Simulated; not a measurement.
# OC4NH7, r2SCAN: a self-consistent calculation at fixed positions

Program: an electronic-structure code (development build), plane waves with its own PAW datasets. The system is an isolated atom, molecule or cluster in a periodic box.

## Input

Lengths are in Å, energies in eV and positions fractional. Keys for the starting density, mixing and convergence are left out.

```yaml
crystal:
  lattice:
    - [11.661937, 0.0, 0.0]
    - [0.0, 11.467779, 0.0]
    - [0.0, 0.0, 11.285873]
  atoms:
    - { symbol: O, position: [0.670511246, 0.443447937, 0.449087429] }
    - { symbol: C, position: [0.550247924, 0.489692956, 0.427751646] }
    - { symbol: C, position: [0.475079614, 0.425638931, 0.364715505] }
    - { symbol: C, position: [0.513985052, 0.612048485, 0.464201824] }
    - { symbol: C, position: [0.459044952, 0.609510809, 0.582896349] }
    - { symbol: "N", position: [0.368639288, 0.547856024, 0.597261129] }
    - { symbol: H, position: [0.654390915, 0.384390634, 0.49885574] }
    - { symbol: H, position: [0.503460224, 0.335067253, 0.340467876] }
    - { symbol: H, position: [0.395036534, 0.453201341, 0.348522037] }
    - { symbol: H, position: [0.463054484, 0.653247518, 0.40634696] }
    - { symbol: H, position: [0.590844368, 0.664932747, 0.467524746] }
    - { symbol: H, position: [0.495587397, 0.646284028, 0.659532124] }
    - { symbol: H, position: [0.329488754, 0.514301663, 0.530987304] }
kpoints:
  mp_grid: { grid: [1, 1, 1], shift: [0.0, 0.0, 0.0] }
magnetization:
  spin_polarized: false
scf:
  occupations: { method: fixed }
  lower_state_search: "off"
hamiltonian:
  pseudopotentials: { kind: paw }
  xc: r2scan
basis:
  ecutwfc: 500
```

## Result

- Free energy: -2069.0270 eV per cell, -159.1559 eV per atom (its zero depends on the PAW datasets)
- Valence electrons: 34
- k-points at the start of the run: 1
- Spin: not polarised

Electrons near each atom are the smooth valence density's integral over a sphere (radii in Å: O 0.95, C 1.06, N 1.02, H 0.66). The spheres may overlap, only waves up to 11 Å⁻¹ are summed, and the values aren't ionic charges.

| Atom | Electrons |
|---|---|
| O 1 | 5.94 |
| C 2 | 4.51 |
| C 3 | 4.64 |
| C 4 | 4.85 |
| C 5 | 4.87 |
| N 6 | 5.46 |
| H 7 | 1.25 |
| H 8 | 0.83 |
| H 9 | 0.99 |
| H 10 | 1.00 |
| H 11 | 0.89 |
| H 12 | 0.93 |
| H 13 | 1.08 |

Long-wave Fourier components of the smooth valence density, as its integral over the cell times exp(-iG·r), in electrons:

| h k l | d, Å | Re | Im |
|---|---|---|---|
| 1 0 0 | 11.662 | -26.5 | 1.15 |
| 0 1 0 | 11.468 | -28.2 | 3.05 |
| 0 0 1 | 11.286 | -27.8 | -3.84 |
| 1 1 0 | 8.177 | 24.7 | -4.49 |
| 1 -1 0 | 8.177 | 18.4 | 2.64 |
| 1 0 1 | 8.110 | 25.5 | 1.48 |
| 1 0 -1 | 8.110 | 17.1 | -5.58 |
| 0 1 1 | 8.044 | 18.7 | 0.20 |
| 0 1 -1 | 8.044 | 27.5 | -6.23 |
| 1 1 1 | 6.622 | -20.4 | 2.95 |
| 1 1 -1 | 6.622 | -20.0 | 7.55 |
| 1 -1 1 | 6.622 | -21.9 | -5.44 |
| 1 -1 -1 | 6.622 | -7.17 | 1.81 |
| 2 0 0 | 5.831 | 11.3 | 0.56 |

This state isn't known to be the ground state.
